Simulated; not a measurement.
# Ge2Zr2Se2, PBE: a self-consistent calculation at fixed positions

Program: an electronic-structure code (development build), plane waves with its own PAW datasets. The cell matches entry 1538436 of the Crystallography Open Database, at 1.024 times its volume per atom.

## Input

Lengths are in Å, energies in eV and positions fractional. Keys for the starting density, mixing and convergence are left out.

```yaml
crystal:
  lattice:
    - [3.71878, 0.0, 0.0]
    - [0.0, 3.71878, 0.0]
    - [0.0, 0.0, 8.304268]
  atoms:
    - { symbol: Ge, position: [0.0, 0.0, 0.0] }
    - { symbol: Ge, position: [0.5, 0.5, 0.0] }
    - { symbol: Zr, position: [0.0, 0.5, 0.268] }
    - { symbol: Zr, position: [0.5, 0.0, 0.732] }
    - { symbol: Se, position: [0.0, 0.5, 0.618] }
    - { symbol: Se, position: [0.5, 0.0, 0.382] }
kpoints:
  mp_grid: { grid: [5, 5, 2], shift: [0.5, 0.5, 0.5] }
magnetization:
  spin_polarized: false
scf:
  occupations: { method: fermi_dirac }
  lower_state_search: "off"
hamiltonian:
  pseudopotentials: { kind: paw }
  xc: pbe
basis:
  ecutwfc: 420
```

## Result

- Free energy: -27902.0638 eV per cell, -4650.3440 eV per atom (its zero depends on the PAW datasets)
- Energy extrapolated to zero smearing: -27902.0302 eV per cell
- Valence electrons: 84
- k-points at the start of the run: 6
- Spin: not polarised

Electrons near each atom are the smooth valence density's integral over a sphere (radii in Å: Ge 1.40, Zr 1.40, Se 1.40). The spheres may overlap, only waves up to 11 Å⁻¹ are summed, and the values aren't ionic charges.

| Atom | Electrons |
|---|---|
| Ge 1 | 13.22 |
| Ge 2 | 13.22 |
| Zr 3 | 9.98 |
| Zr 4 | 9.98 |
| Se 5 | 15.24 |
| Se 6 | 15.24 |

Long-wave Fourier components of the smooth valence density, as its integral over the cell times exp(-iG·r), in electrons:

| h k l | d, Å | Re | Im |
|---|---|---|---|
| 0 0 1 | 8.304 | 1.74 | 0.00 |
| 0 0 2 | 4.152 | 9.26 | 0.00 |
| 0 1 1 | 3.394 | 0.00 | -2.48 |
| 0 1 -1 | 3.394 | 0.00 | 2.48 |
| 1 0 1 | 3.394 | 0.00 | 2.48 |
| 1 0 -1 | 3.394 | 0.00 | -2.48 |
| 0 1 2 | 2.770 | 0.00 | 18.2 |
| 0 1 -2 | 2.770 | 0.00 | -18.2 |
| 1 0 2 | 2.770 | 0.00 | -18.2 |
| 1 0 -2 | 2.770 | 0.00 | 18.2 |
| 0 0 3 | 2.768 | 34.3 | 0.00 |
| 1 1 0 | 2.630 | -11.9 | 0.00 |
| 1 -1 0 | 2.630 | -11.9 | 0.00 |
| 1 1 1 | 2.507 | 32.5 | 0.00 |

This state isn't known to be the ground state.
